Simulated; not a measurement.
# As4Ge2, a composed functional: a self-consistent calculation at fixed positions

Program: an electronic-structure code (development build), plane waves with its own PAW datasets. The cell is a known structure type with other elements put in, then strained and with its atoms displaced. It was generated, and needn't be a real material.

## Input

Lengths are in Å, energies in eV and positions fractional. Keys for the starting density, mixing and convergence are left out.

```yaml
crystal:
  lattice:
    - [3.790342, 0.008479, -0.002942]
    - [0.008479, 3.931166, -0.11308]
    - [-0.006026, -0.231603, 8.043753]
  atoms:
    - { symbol: As, position: [0.993193, 0.488284, 0.299836] }
    - { symbol: As, position: [0.493201, 0.993005, 0.648631] }
    - { symbol: As, position: [0.028511, 0.008875, 0.97014] }
    - { symbol: As, position: [0.517453, 0.510086, 0.015757] }
    - { symbol: Ge, position: [0.004532, 0.517699, 0.715031] }
    - { symbol: Ge, position: [0.497874, 0.966566, 0.268355] }
kpoints:
  mp_grid: { grid: [3, 3, 1], shift: [0, 0, 0] }
magnetization:
  spin_polarized: false
scf:
  occupations: { method: fermi_dirac, width: 0.0107 }
hamiltonian:
  pseudopotentials: { kind: paw }
  xc:
    exchange: hjs_pbesol
    correlation: pbesol
    exx: { coeff: 0.192, omega: 0.18 }
basis:
  ecutwfc: 420
```

## Result

The hybrid ran on the mesh above. Its free energy and density were then corrected to a 5×5×3 mesh, by adding the change that a PBEsol run showed between the two meshes.

- Free energy: -27816.5374 eV per cell, -4636.0896 eV per atom (its zero depends on the PAW datasets)
- Valence electrons: 88
- k-points at the start of the run: 5
- Spin: not polarised

Electrons near each atom are the smooth valence density's integral over a sphere (radii in Å: As 1.40, Ge 1.40). The spheres may overlap, only waves up to 11 Å⁻¹ are summed, and the values aren't ionic charges.

| Atom | Electrons |
|---|---|
| As 1 | 13.86 |
| As 2 | 13.80 |
| As 3 | 13.92 |
| As 4 | 13.96 |
| Ge 5 | 12.69 |
| Ge 6 | 12.79 |

Long-wave Fourier components of the smooth valence density, as its integral over the cell times exp(-iG·r), in electrons:

| h k l | d, Å | Re | Im |
|---|---|---|---|
| 0 0 1 | 8.034 | 10.6 | -1.06 |
| 0 0 2 | 4.017 | -11.4 | -4.53 |
| 0 1 0 | 3.926 | -0.12 | 3.25 |
| 1 0 0 | 3.790 | -0.14 | -1.23 |
| 0 1 -1 | 3.610 | -2.30 | -2.65 |
| 0 1 1 | 3.450 | -2.13 | 1.66 |
| 1 0 -1 | 3.430 | 0.39 | -4.83 |
| 1 0 1 | 3.426 | 3.25 | 3.82 |
| 0 1 -2 | 2.892 | 2.90 | 1.15 |
| 1 0 -2 | 2.759 | -4.90 | -14.2 |
| 1 0 2 | 2.755 | -4.70 | 13.4 |
| 1 1 0 | 2.733 | -18.1 | -6.46 |
| 0 1 2 | 2.730 | 5.00 | -5.48 |
| 1 -1 0 | 2.721 | -17.9 | -0.27 |

This state isn't known to be the ground state.
